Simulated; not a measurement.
# HgF2K4, a composed functional: a self-consistent calculation at fixed positions

Program: an electronic-structure code (development build), plane waves with its own PAW datasets. The cell is a known structure type with other elements put in, at an estimated volume. It was generated, and needn't be a real material.

## Input

Lengths are in Å, energies in eV and positions fractional. Keys for the starting density, mixing and convergence are left out.

```yaml
crystal:
  lattice:
    - [5.688286, 0.0, 0.0]
    - [-2.844143, 4.926203, 0.0]
    - [0.0, -3.284132, 8.737636]
  atoms:
    - { symbol: Hg, position: [0.0, 0.0, 0.0] }
    - { symbol: F, position: [0.0845, 0.169, 0.2535] }
    - { symbol: F, position: [0.9155, 0.831, 0.7465] }
    - { symbol: K, position: [0.3894, 0.7788, 0.1682] }
    - { symbol: K, position: [0.6106, 0.2212, 0.8318] }
    - { symbol: K, position: [0.2086, 0.4172, 0.6258] }
    - { symbol: K, position: [0.7914, 0.5828, 0.3742] }
kpoints:
  mp_grid: { grid: [4, 4, 2], shift: [0.0, 0.0, 0.5] }
magnetization:
  spin_polarized: false
scf:
  occupations: { method: fermi_dirac, width: 0.0607 }
  lower_state_search: "off"
hamiltonian:
  pseudopotentials: { kind: paw }
  xc:
    exchange: { pbe: { weight: 1.0, kappa: 0.71, mu: 0.1861 } }
    correlation: pbe
basis:
  ecutwfc: 420
```

## Result

- Free energy: -21481.0065 eV per cell, -3068.7152 eV per atom (its zero depends on the PAW datasets)
- Energy extrapolated to zero smearing: -21480.9893 eV per cell
- Valence electrons: 70
- k-points at the start of the run: 10
- Spin: not polarised

Electrons near each atom are the smooth valence density's integral over a sphere (radii in Å: Hg 1.40, F 0.96, K 1.40). The spheres may overlap, only waves up to 11 Å⁻¹ are summed, and the values aren't ionic charges.

| Atom | Electrons |
|---|---|
| Hg 1 | 18.60 |
| F 2 | 6.64 |
| F 3 | 6.64 |
| K 4 | 7.81 |
| K 5 | 7.81 |
| K 6 | 7.79 |
| K 7 | 7.79 |

Long-wave Fourier components of the smooth valence density, as its integral over the cell times exp(-iG·r), in electrons:

| h k l | d, Å | Re | Im |
|---|---|---|---|
| 0 0 1 | 8.738 | 15.1 | 0.00 |
| 0 1 -1 | 4.841 | 20.8 | 0.00 |
| 1 0 0 | 4.841 | 20.8 | 0.00 |
| 1 -1 0 | 4.841 | 20.8 | 0.00 |
| 1 0 -1 | 4.611 | 13.4 | 0.00 |
| 0 1 0 | 4.611 | 13.4 | 0.00 |
| 1 -1 1 | 4.611 | 13.4 | 0.00 |
| 0 0 2 | 4.369 | -3.62 | 0.00 |
| 0 1 -2 | 3.938 | 3.17 | 0.00 |
| 1 0 1 | 3.938 | 3.18 | 0.00 |
| 1 -1 -1 | 3.938 | 3.18 | 0.00 |
| 0 1 1 | 3.590 | 25.5 | 0.00 |
| 1 0 -2 | 3.590 | 25.5 | 0.00 |
| 1 -1 2 | 3.590 | 25.5 | 0.00 |

This state isn't known to be the ground state.
